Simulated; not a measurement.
# Fe4Mn2Si2, a composed functional: a self-consistent calculation at fixed positions

Program: an electronic-structure code (development build), plane waves with its own PAW datasets. The cell is a crystal's, with a point defect. It was generated, and needn't be a real material.

## Input

Lengths are in Å, energies in eV and positions fractional. Keys for the starting density, mixing and convergence are left out.

```yaml
crystal:
  lattice:
    - [-5.685669, 2.874878, 2.944764]
    - [2.832723, -0.07128, 2.995821]
    - [2.744394, 2.660947, 0.017049]
  atoms:
    - { symbol: Fe, position: [0.007361, 0.058191, 0.008117] }
    - { symbol: Mn, position: [0.503682, 0.501086, 0.527846] }
    - { symbol: Fe, position: [0.14426, 0.399469, 0.334204] }
    - { symbol: Mn, position: [0.593553, 0.924288, 0.84639] }
    - { symbol: Fe, position: [0.390982, 0.137811, 0.107229] }
    - { symbol: Fe, position: [0.889022, 0.625207, 0.537732] }
    - { symbol: Si, position: [0.26042, 0.802657, 0.802286] }
    - { symbol: Si, position: [0.736944, 0.337535, 0.175091] }
kpoints:
  mp_grid: { grid: [2, 3, 3], shift: [0, 0, 0] }
magnetization:
  spin_polarized: false
scf:
  occupations: { method: fermi_dirac }
hamiltonian:
  pseudopotentials: { kind: paw }
  xc:
    exchange: pbe
    correlation: pbe
    exx: { coeff: 0.17, omega: 0.177 }
basis:
  ecutwfc: 420
```

## Result

The hybrid ran on the mesh above. Its free energy and density were then corrected to a 3×5×6 mesh, by adding the change that a PBE run showed between the two meshes.

- Free energy: -26978.4434 eV per cell, -3372.3054 eV per atom (its zero depends on the PAW datasets)
- Valence electrons: 102
- k-points at the start of the run: 10
- Spin: not polarised

Electrons near each atom are the smooth valence density's integral over a sphere (radii in Å: Fe 1.40, Mn 1.40, Si 1.40). The spheres may overlap, only waves up to 11 Å⁻¹ are summed, and the values aren't ionic charges.

| Atom | Electrons |
|---|---|
| Fe 1 | 16.15 |
| Mn 2 | 15.27 |
| Fe 3 | 16.31 |
| Mn 4 | 15.29 |
| Fe 5 | 16.54 |
| Fe 6 | 16.29 |
| Si 7 | 4.24 |
| Si 8 | 3.94 |

Long-wave Fourier components of the smooth valence density, as the integral over the cell of the density times exp(-iG·r), in electrons:

| h k l | d, Å | Re | Im |
|---|---|---|---|
| 1 0 0 | 6.642 | -1.90 | -4.27 |
| 0 1 0 | 3.573 | -0.72 | -7.08 |
| 1 -1 -1 | 3.361 | -0.03 | 8.37 |
| 1 -1 0 | 3.346 | 12.9 | -0.07 |
| 2 0 0 | 3.321 | 26.3 | 0.17 |
| 0 0 1 | 3.276 | 0.22 | -4.72 |
| 0 1 1 | 3.228 | 26.1 | -5.29 |
| 1 0 -1 | 3.204 | 14.7 | 2.55 |
| 1 1 0 | 2.979 | -21.3 | 1.49 |
| 2 -1 -1 | 2.813 | -16.1 | 14.3 |
| 1 0 1 | 2.730 | -18.7 | -13.1 |
| 2 -1 0 | 2.621 | 7.89 | 0.34 |
| 2 0 -1 | 2.608 | 1.58 | -7.85 |
| 1 1 1 | 2.593 | 4.98 | 1.81 |

This state isn't known to be the ground state. Spin polarisation was switched off, and a magnetic state may lie much lower.
